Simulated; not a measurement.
# Se2LuCs, r2SCAN with spin-orbit coupling: a self-consistent calculation at fixed positions

Program: an electronic-structure code (development build), plane waves with its own PAW datasets. The cell is a known structure type with other elements put in, at an estimated volume. It was generated, and needn't be a real material.

## Input

Lengths are in Å, energies in eV and positions fractional. Keys for the starting density, mixing and convergence are left out.

```yaml
crystal:
  lattice:
    - [4.168855, 0.0, 0.0]
    - [-2.084428, 3.610339, 0.0]
    - [0.0, -2.406889, 7.946538]
  atoms:
    - { symbol: Se, position: [0.23179, 0.46358, 0.69537] }
    - { symbol: Se, position: [0.76821, 0.53642, 0.30463] }
    - { symbol: Lu, position: [0.5, 0.0, 0.5] }
    - { symbol: Cs, position: [0.0, 0.0, 0.0] }
kpoints:
  mp_grid: { grid: [5, 5, 3], shift: [0.0, 0.5, 0.0] }
magnetization:
  noncollinear: true
  spin_orbit: true
scf:
  occupations: { method: fermi_dirac }
hamiltonian:
  pseudopotentials: { kind: paw_fr }
  xc: r2scan
basis:
  ecutwfc: 500
```

## Result

- Free energy: -31349.3277 eV per cell, -7837.3319 eV per atom (its zero depends on the PAW datasets)
- Energy extrapolated to zero smearing: -31349.3277 eV per cell
- Valence electrons: 66
- k-points at the start of the run: 24
- Spin: spinor wavefunctions, with every site's spin moment under 0.01 μB

Electrons near each atom are the smooth valence density's integral over a sphere (radii in Å: Se 1.40, Lu 1.40, Cs 1.40). The spheres may overlap, only waves up to 11 Å⁻¹ are summed, and the values aren't ionic charges.

| Atom | Electrons |
|---|---|
| Se 1 | 15.18 |
| Se 2 | 15.18 |
| Lu 3 | 22.73 |
| Cs 4 | 6.70 |

Long-wave Fourier components of the smooth valence density, as the integral over the cell of the density times exp(-iG·r), in electrons:

| h k l | d, Å | Re | Im |
|---|---|---|---|
| 0 0 1 | 7.947 | -26.0 | 0.00 |
| 0 0 2 | 3.973 | 4.37 | 0.00 |
| 0 1 -1 | 3.570 | -11.9 | 0.00 |
| 1 0 0 | 3.570 | -11.9 | 0.00 |
| 1 -1 0 | 3.570 | -11.9 | 0.00 |
| 0 1 0 | 3.455 | -0.99 | 0.00 |
| 1 0 -1 | 3.455 | -1.00 | 0.00 |
| 1 -1 1 | 3.455 | -1.00 | 0.00 |
| 0 1 -2 | 3.088 | 40.7 | 0.00 |
| 1 0 1 | 3.088 | 40.7 | 0.00 |
| 1 -1 -1 | 3.088 | 40.7 | 0.00 |
| 0 1 1 | 2.878 | -2.48 | 0.00 |
| 1 0 -2 | 2.878 | -2.48 | 0.00 |
| 1 -1 2 | 2.878 | -2.48 | 0.00 |

This state isn't known to be the ground state.
